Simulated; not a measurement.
# BiCa, PBEsol: a self-consistent calculation at fixed positions

Program: an electronic-structure code (development build), plane waves with its own PAW datasets. The cell is a known structure type with other elements put in, at an estimated volume. It was generated, and needn't be a real material.

## Input

Lengths are in Å, energies in eV and positions fractional. Keys for the starting density, mixing and convergence are left out.

```yaml
crystal:
  lattice:
    - [3.797574, 0.0, 0.0]
    - [0.0, 3.797574, 0.0]
    - [0.0, 0.0, 3.797574]
  atoms:
    - { symbol: Bi, position: [0.5, 0.5, 0.5] }
    - { symbol: Ca, position: [0.0, 0.0, 0.0] }
kpoints:
  mp_grid: { grid: [5, 5, 5], shift: [0.0, 0.0, 0.0] }
magnetization:
  spin_polarized: false
scf:
  occupations: { method: cold, width: 0.1421 }
  lower_state_search: "off"
hamiltonian:
  pseudopotentials: { kind: paw }
  xc: pbesol
basis:
  ecutwfc: 420
```

## Result

- Free energy: -14037.2612 eV per cell, -7018.6306 eV per atom (its zero depends on the PAW datasets)
- Energy extrapolated to zero smearing: -14037.2613 eV per cell
- Valence electrons: 25
- k-points at the start of the run: 10
- Spin: not polarised

Electrons near each atom are the smooth valence density's integral over a sphere (radii in Å: Bi 1.40, Ca 1.40). The spheres may overlap, only waves up to 11 Å⁻¹ are summed, and the values aren't ionic charges.

| Atom | Electrons |
|---|---|
| Bi 1 | 12.98 |
| Ca 2 | 8.49 |

Long-wave Fourier components of the smooth valence density, as its integral over the cell times exp(-iG·r), in electrons:

| h k l | d, Å | Re | Im |
|---|---|---|---|
| 0 0 1 | 3.798 | -3.24 | 0.00 |
| 0 1 0 | 3.798 | -3.24 | 0.00 |
| 1 0 0 | 3.798 | -3.24 | 0.00 |
| 0 1 1 | 2.685 | 12.0 | 0.00 |
| 0 1 -1 | 2.685 | 12.0 | 0.00 |
| 1 0 1 | 2.685 | 12.0 | 0.00 |
| 1 0 -1 | 2.685 | 12.0 | 0.00 |
| 1 1 0 | 2.685 | 12.0 | 0.00 |
| 1 -1 0 | 2.685 | 12.0 | 0.00 |
| 1 1 1 | 2.192 | -0.95 | 0.00 |
| 1 1 -1 | 2.192 | -0.95 | 0.00 |
| 1 -1 1 | 2.192 | -0.95 | 0.00 |
| 1 -1 -1 | 2.192 | -0.95 | 0.00 |
| 0 0 2 | 1.899 | 7.18 | 0.00 |

This state isn't known to be the ground state.
